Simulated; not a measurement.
# GeAg2Se4Cd, Hartree-Fock: a self-consistent calculation at fixed positions

Program: an electronic-structure code (development build), plane waves with its own PAW datasets. The cell is a known structure type with other elements put in, at an estimated volume. It was generated, and needn't be a real material.

## Input

Lengths are in Å, energies in eV and positions fractional. Keys for the starting density, mixing and convergence are left out.

```yaml
crystal:
  lattice:
    - [0.0, 5.856026, 0.0]
    - [5.856026, 0.0, 0.0]
    - [2.928013, 2.928013, -5.630321]
  atoms:
    - { symbol: Ge, position: [0.5, 0.5, 0.0] }
    - { symbol: Ag, position: [0.25, 0.75, 0.5] }
    - { symbol: Ag, position: [0.75, 0.25, 0.5] }
    - { symbol: Se, position: [0.4042, 0.4042, 0.7326] }
    - { symbol: Se, position: [0.5958, 0.1368, 0.2674] }
    - { symbol: Se, position: [0.8632, 0.8632, 0.7326] }
    - { symbol: Se, position: [0.1368, 0.5958, 0.2674] }
    - { symbol: Cd, position: [0.0, 0.0, 0.0] }
kpoints:
  mp_grid: { grid: [2, 2, 2], shift: [0, 0, 0] }
magnetization:
  spin_polarized: false
scf:
  occupations: { method: gaussian, width: 0.1133 }
hamiltonian:
  pseudopotentials: { kind: paw }
  xc: hf
basis:
  ecutwfc: 420
```

## Result

The hybrid ran on the mesh above. Its free energy and density were then corrected to a 4×4×3 mesh, by adding the change that a PBE run showed between the two meshes.

- Free energy: -49241.5383 eV per cell, -6155.1923 eV per atom (its zero depends on the PAW datasets)
- Valence electrons: 136
- k-points at the start of the run: 4
- Spin: not polarised

Electrons near each atom are the smooth valence density's integral over a sphere (radii in Å: Ge 1.40, Ag 1.40, Se 1.40, Cd 1.40). The spheres may overlap, only waves up to 11 Å⁻¹ are summed, and the values aren't ionic charges.

| Atom | Electrons |
|---|---|
| Ge 1 | 12.85 |
| Ag 2 | 18.43 |
| Ag 3 | 18.43 |
| Se 4 | 15.26 |
| Se 5 | 15.26 |
| Se 6 | 15.26 |
| Se 7 | 15.26 |
| Cd 8 | 18.60 |

Long-wave Fourier components of the smooth valence density, as the integral over the cell of the density times exp(-iG·r), in electrons:

| h k l | d, Å | Re | Im |
|---|---|---|---|
| 0 0 1 | 5.630 | -9.99 | 0.00 |
| 0 1 0 | 5.196 | 0.45 | 0.00 |
| 0 1 1 | 5.196 | 0.45 | 0.00 |
| 1 0 0 | 5.196 | 0.45 | 0.00 |
| 1 0 1 | 5.196 | 0.45 | 0.00 |
| 1 1 1 | 4.141 | -2.83 | 0.00 |
| 1 -1 0 | 4.141 | -2.83 | 0.00 |
| 1 1 0 | 3.336 | 51.6 | 45.6 |
| 1 1 2 | 3.336 | 51.6 | -45.6 |
| 1 -1 1 | 3.336 | 51.6 | 45.6 |
| 1 -1 -1 | 3.336 | 51.6 | -45.6 |
| 0 1 2 | 3.160 | 8.95 | 0.00 |
| 0 1 -1 | 3.160 | 8.95 | 0.00 |
| 1 0 2 | 3.160 | 8.95 | 0.00 |

This state isn't known to be the ground state.
